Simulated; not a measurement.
# Hg6S4Cl4, r2SCAN: a self-consistent calculation at fixed positions

Program: an electronic-structure code (development build), plane waves with its own PAW datasets. The cell is strained, with displaced atoms. It was generated, and needn't be a real material.

## Input

Lengths are in Å, energies in eV and positions fractional. Keys for the starting density, mixing and convergence are left out.

```yaml
crystal:
  lattice:
    - [-4.242041, 4.447588, 4.376992]
    - [4.346627, -4.425553, 4.459543]
    - [4.309116, 4.492628, -4.354956]
  atoms:
    - { symbol: Hg, position: [0.259642, 0.56446, 0.311809] }
    - { symbol: Hg, position: [0.745485, 0.938394, 0.201583] }
    - { symbol: Hg, position: [0.320264, 0.245725, 0.559142] }
    - { symbol: Hg, position: [0.201765, 0.760675, 0.951719] }
    - { symbol: Hg, position: [0.564043, 0.313472, 0.259167] }
    - { symbol: Hg, position: [0.961865, 0.185166, 0.760495] }
    - { symbol: S, position: [0.530748, 0.529055, 0.535677] }
    - { symbol: S, position: [0.5102, 0.012271, 0.962699] }
    - { symbol: S, position: [0.959861, 0.496611, 0.999367] }
    - { symbol: S, position: [0.984545, 0.954258, 0.49742] }
    - { symbol: Cl, position: [0.027783, 0.028825, 0.031076] }
    - { symbol: Cl, position: [0.507389, 0.012505, 0.490552] }
    - { symbol: Cl, position: [0.471064, 0.495604, 0.997038] }
    - { symbol: Cl, position: [0.001636, 0.492341, 0.511215] }
kpoints:
  mp_grid: { grid: [3, 3, 3], shift: [0.5, 0.5, 0.5] }
magnetization:
  spin_polarized: false
scf:
  occupations: { method: fermi_dirac }
  lower_state_search: "off"
hamiltonian:
  pseudopotentials: { kind: paw }
  xc: r2scan
basis:
  ecutwfc: 500
```

## Result

- Free energy: -90931.1519 eV per cell, -6495.0823 eV per atom (its zero depends on the PAW datasets)
- Energy extrapolated to zero smearing: -90931.1519 eV per cell
- Valence electrons: 172
- k-points at the start of the run: 14
- Spin: not polarised

Electrons near each atom are the smooth valence density's integral over a sphere (radii in Å: Hg 1.40, S 1.32, Cl 1.28). The spheres may overlap, only waves up to 11 Å⁻¹ are summed, and the values aren't ionic charges.

| Atom | Electrons |
|---|---|
| Hg 1 | 18.57 |
| Hg 2 | 18.59 |
| Hg 3 | 18.60 |
| Hg 4 | 18.56 |
| Hg 5 | 18.68 |
| Hg 6 | 18.70 |
| S 7 | 5.50 |
| S 8 | 5.34 |
| S 9 | 5.31 |
| S 10 | 5.48 |
| Cl 11 | 6.22 |
| Cl 12 | 6.22 |
| Cl 13 | 6.21 |
| Cl 14 | 6.21 |

Long-wave Fourier components of the smooth valence density, as the integral over the cell of the density times exp(-iG·r), in electrons:

| h k l | d, Å | Re | Im |
|---|---|---|---|
| 1 0 0 | 6.298 | -2.94 | -20.6 |
| 0 1 -1 | 6.269 | -1.30 | 17.6 |
| 0 0 1 | 6.265 | -0.96 | -20.3 |
| 0 1 0 | 6.257 | 1.64 | -19.1 |
| 1 -1 0 | 6.171 | 2.35 | 17.4 |
| 1 0 -1 | 6.109 | 0.41 | -22.3 |
| 1 -1 1 | 4.470 | -18.1 | 4.41 |
| 1 1 -1 | 4.417 | -18.7 | -2.59 |
| 1 -1 -1 | 4.327 | -19.4 | 0.45 |
| 1 0 1 | 3.662 | 22.4 | 32.4 |
| 1 1 0 | 3.646 | 19.6 | 32.9 |
| 0 1 -2 | 3.620 | 14.2 | 32.5 |
| 0 2 -1 | 3.615 | -20.6 | 33.3 |
| 0 1 1 | 3.613 | 20.7 | 33.6 |

This state isn't known to be the ground state.
